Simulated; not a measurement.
# Mn4P6I2, PBE: a self-consistent calculation at fixed positions

Program: an electronic-structure code (development build), plane waves with its own PAW datasets. The cell is a known structure type with other elements put in, then strained and with its atoms displaced. It was generated, and needn't be a real material.

## Input

Lengths are in Å, energies in eV and positions fractional. Keys for the starting density, mixing and convergence are left out.

```yaml
crystal:
  lattice:
    - [3.922115, 4.425946, -0.010481]
    - [3.932433, -4.435059, 0.008663]
    - [1.220637, 0.013776, -7.055116]
  atoms:
    - { symbol: Mn, position: [0.146264, 0.865388, 0.000989] }
    - { symbol: Mn, position: [0.852999, 0.135175, 0.508363] }
    - { symbol: Mn, position: [0.63703, 0.349081, 0.942601] }
    - { symbol: Mn, position: [0.340955, 0.642631, 0.434514] }
    - { symbol: P, position: [0.189027, 0.104603, 0.672876] }
    - { symbol: P, position: [0.101022, 0.186079, 0.172775] }
    - { symbol: P, position: [0.040611, 0.453953, 0.962838] }
    - { symbol: P, position: [0.462467, 0.039667, 0.453086] }
    - { symbol: P, position: [0.431094, 0.359003, 0.232093] }
    - { symbol: P, position: [0.343823, 0.424429, 0.737116] }
    - { symbol: I, position: [0.6291, 0.869469, 0.93181] }
    - { symbol: I, position: [0.867022, 0.605487, 0.43804] }
kpoints:
  mp_grid: { grid: [3, 3, 3], shift: [0.0, 0.5, 0.0] }
magnetization:
  spin_polarized: false
scf:
  occupations: { method: fermi_dirac }
  lower_state_search: "off"
hamiltonian:
  pseudopotentials: { kind: paw }
  xc: pbe
basis:
  ecutwfc: 420
```

## Result

- Free energy: -35149.7498 eV per cell, -2929.1458 eV per atom (its zero depends on the PAW datasets)
- Energy extrapolated to zero smearing: -35149.3638 eV per cell
- Valence electrons: 124
- k-points at the start of the run: 14
- Spin: not polarised

Electrons near each atom are the smooth valence density's integral over a sphere (radii in Å: Mn 1.40, P 1.39, I 1.40). The spheres may overlap, only waves up to 11 Å⁻¹ are summed, and the values aren't ionic charges.

| Atom | Electrons |
|---|---|
| Mn 1 | 14.21 |
| Mn 2 | 14.23 |
| Mn 3 | 14.39 |
| Mn 4 | 14.36 |
| P 5 | 4.79 |
| P 6 | 4.77 |
| P 7 | 4.74 |
| P 8 | 4.68 |
| P 9 | 4.75 |
| P 10 | 4.78 |
| I 11 | 15.00 |
| I 12 | 15.01 |

Long-wave Fourier components of the smooth valence density, as its integral over the cell times exp(-iG·r), in electrons:

| h k l | d, Å | Re | Im |
|---|---|---|---|
| 0 0 1 | 7.055 | 0.24 | 0.29 |
| 0 1 0 | 5.838 | -1.24 | 6.52 |
| 1 0 0 | 5.820 | -1.14 | 7.79 |
| 1 0 1 | 4.810 | -17.7 | -6.78 |
| 0 1 1 | 4.805 | 17.0 | 8.24 |
| 1 -1 0 | 4.431 | -6.54 | 0.02 |
| 0 1 -1 | 4.243 | 6.30 | -6.34 |
| 1 0 -1 | 4.226 | -5.12 | 4.04 |
| 1 1 0 | 3.870 | 17.4 | 0.02 |
| 1 -1 1 | 3.759 | 0.18 | -17.4 |
| 1 -1 -1 | 3.745 | 4.84 | -19.7 |
| 1 1 1 | 3.667 | -0.37 | -0.92 |
| 0 0 2 | 3.527 | 51.2 | 28.6 |
| 1 0 2 | 3.209 | -6.14 | 2.22 |

This state isn't known to be the ground state.
